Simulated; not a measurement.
# S6P2Ag2, r2SCAN: a self-consistent calculation at fixed positions

Program: an electronic-structure code (development build), plane waves with its own PAW datasets. The cell is a known structure type with other elements put in, at an estimated volume. It was generated, and needn't be a real material.

## Input

Lengths are in Å, energies in eV and positions fractional. Keys for the starting density, mixing and convergence are left out.

```yaml
crystal:
  lattice:
    - [0.0, 6.722283, 0.0]
    - [3.868337, -3.361142, 4.398453]
    - [3.868337, 3.361142, -4.398453]
  atoms:
    - { symbol: S, position: [0.5, 0.3051, 0.3051] }
    - { symbol: S, position: [0.5, 0.6949, 0.6949] }
    - { symbol: P, position: [0.3372, 0.3372, 0.6628] }
    - { symbol: P, position: [0.6628, 0.6628, 0.3372] }
    - { symbol: Ag, position: [0.0, 0.7351, 0.7351] }
    - { symbol: Ag, position: [0.0, 0.2649, 0.2649] }
    - { symbol: S, position: [0.4647, 0.222, 0.778] }
    - { symbol: S, position: [0.9793, 0.222, 0.778] }
    - { symbol: S, position: [0.5353, 0.778, 0.222] }
    - { symbol: S, position: [0.0207, 0.778, 0.222] }
kpoints:
  mp_grid: { grid: [4, 3, 3], shift: [0.5, 0.0, 0.0] }
magnetization:
  spin_polarized: false
scf:
  occupations: { method: fermi_dirac, width: 0.0315 }
  lower_state_search: "off"
hamiltonian:
  pseudopotentials: { kind: paw }
  xc: r2scan
basis:
  ecutwfc: 500
```

## Result

- Free energy: -22161.1142 eV per cell, -2216.1114 eV per atom (its zero depends on the PAW datasets)
- Energy extrapolated to zero smearing: -22161.1142 eV per cell
- Valence electrons: 84
- k-points at the start of the run: 12
- Spin: not polarised

Electrons near each atom are the smooth valence density's integral over a sphere (radii in Å: S 1.32, P 1.39, Ag 1.40). The spheres may overlap, only waves up to 11 Å⁻¹ are summed, and the values aren't ionic charges.

| Atom | Electrons |
|---|---|
| S 1 | 5.61 |
| S 2 | 5.61 |
| P 3 | 5.97 |
| P 4 | 5.97 |
| Ag 5 | 17.67 |
| Ag 6 | 17.67 |
| S 7 | 5.52 |
| S 8 | 5.52 |
| S 9 | 5.52 |
| S 10 | 5.52 |

Long-wave Fourier components of the smooth valence density, as the integral over the cell of the density times exp(-iG·r), in electrons:

| h k l | d, Å | Re | Im |
|---|---|---|---|
| 0 0 1 | 5.809 | -6.80 | 0.00 |
| 0 1 0 | 5.809 | -6.80 | 0.00 |
| 1 -1 1 | 5.341 | 20.3 | 0.00 |
| 1 0 0 | 5.341 | 20.3 | 0.00 |
| 1 0 1 | 5.074 | 7.61 | 0.00 |
| 1 -1 0 | 5.074 | 7.61 | 0.00 |
| 0 1 -1 | 4.399 | 20.8 | 0.00 |
| 0 1 1 | 3.868 | -14.6 | 0.00 |
| 2 -1 1 | 3.361 | 24.5 | 0.00 |
| 1 -1 2 | 3.324 | -2.83 | 0.00 |
| 1 0 -1 | 3.324 | -2.83 | 0.00 |
| 1 -2 1 | 3.324 | -2.83 | 0.00 |
| 1 1 0 | 3.324 | -2.83 | 0.00 |
| 1 0 2 | 3.133 | -23.1 | 0.00 |

This state isn't known to be the ground state.
